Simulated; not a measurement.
# SrTm2OsO5, a composed functional: a self-consistent calculation at fixed positions

Program: an electronic-structure code (development build), plane waves with its own PAW datasets. The cell is a known structure type with other elements put in, then strained and with its atoms displaced. It was generated, and needn't be a real material.

## Input

Lengths are in Å, energies in eV and positions fractional. Keys for the starting density, mixing and convergence are left out.

```yaml
crystal:
  lattice:
    - [-0.04304, 5.537022, -0.02044]
    - [3.678621, -0.028219, 0.008219]
    - [1.80547, 2.77449, -5.45429]
  atoms:
    - { symbol: Sr, position: [0.511847, 0.591863, 0.959292] }
    - { symbol: Tm, position: [0.159227, 0.683267, 0.586945] }
    - { symbol: Tm, position: [0.822039, 0.351888, 0.371143] }
    - { symbol: Os, position: [0.019519, 0.079392, 0.966474] }
    - { symbol: O, position: [0.359553, 0.173147, 0.727675] }
    - { symbol: O, position: [0.886756, 0.112803, 0.739732] }
    - { symbol: O, position: [0.633861, 0.859901, 0.304238] }
    - { symbol: O, position: [0.09124, 0.848002, 0.272798] }
    - { symbol: O, position: [0.046265, 0.493507, 0.993494] }
kpoints:
  mp_grid: { grid: [4, 5, 4], shift: [0.0, 0.0, 0.0] }
magnetization:
  spin_polarized: false
scf:
  occupations: { method: fermi_dirac }
  lower_state_search: standard
hamiltonian:
  pseudopotentials: { kind: paw }
  xc: { exchange: r2scan, correlation: pbesol }
basis:
  ecutwfc: 500
```

## Result

- Free energy: -43693.3525 eV per cell, -4854.8169 eV per atom (its zero depends on the PAW datasets)
- Energy extrapolated to zero smearing: -43693.0861 eV per cell
- Valence electrons: 102
- k-points at the start of the run: 42
- Spin: not polarised

Electrons near each atom are the smooth valence density's integral over a sphere (radii in Å: Sr 1.40, Tm 1.40, Os 1.40, O 0.95). The spheres may overlap, only waves up to 11 Å⁻¹ are summed, and the values aren't ionic charges.

| Atom | Electrons |
|---|---|
| Sr 1 | 8.12 |
| Tm 2 | 21.35 |
| Tm 3 | 21.41 |
| Os 4 | 17.11 |
| O 5 | 5.93 |
| O 6 | 5.90 |
| O 7 | 5.75 |
| O 8 | 5.86 |
| O 9 | 6.35 |

Long-wave Fourier components of the smooth valence density, as its integral over the cell times exp(-iG·r), in electrons:

| h k l | d, Å | Re | Im |
|---|---|---|---|
| 0 0 1 | 5.448 | -9.11 | 1.04 |
| 1 0 1 | 4.950 | 19.6 | -1.29 |
| 1 0 0 | 4.921 | 31.3 | -0.99 |
| 0 1 0 | 3.490 | -5.47 | 0.07 |
| 0 1 1 | 3.480 | 8.01 | -2.57 |
| 1 -1 0 | 3.086 | -20.0 | 2.12 |
| 1 0 2 | 3.047 | -17.8 | -8.10 |
| 1 1 1 | 3.042 | -19.7 | -7.01 |
| 1 0 -1 | 3.027 | -21.7 | -0.91 |
| 2 0 1 | 2.768 | 27.2 | 4.64 |
| 0 0 2 | 2.724 | 5.65 | 9.55 |
| 1 -1 1 | 2.694 | 26.3 | 16.2 |
| 1 -1 -1 | 2.676 | 31.3 | 2.76 |
| 1 1 2 | 2.657 | 34.3 | 1.30 |

This state isn't known to be the ground state.
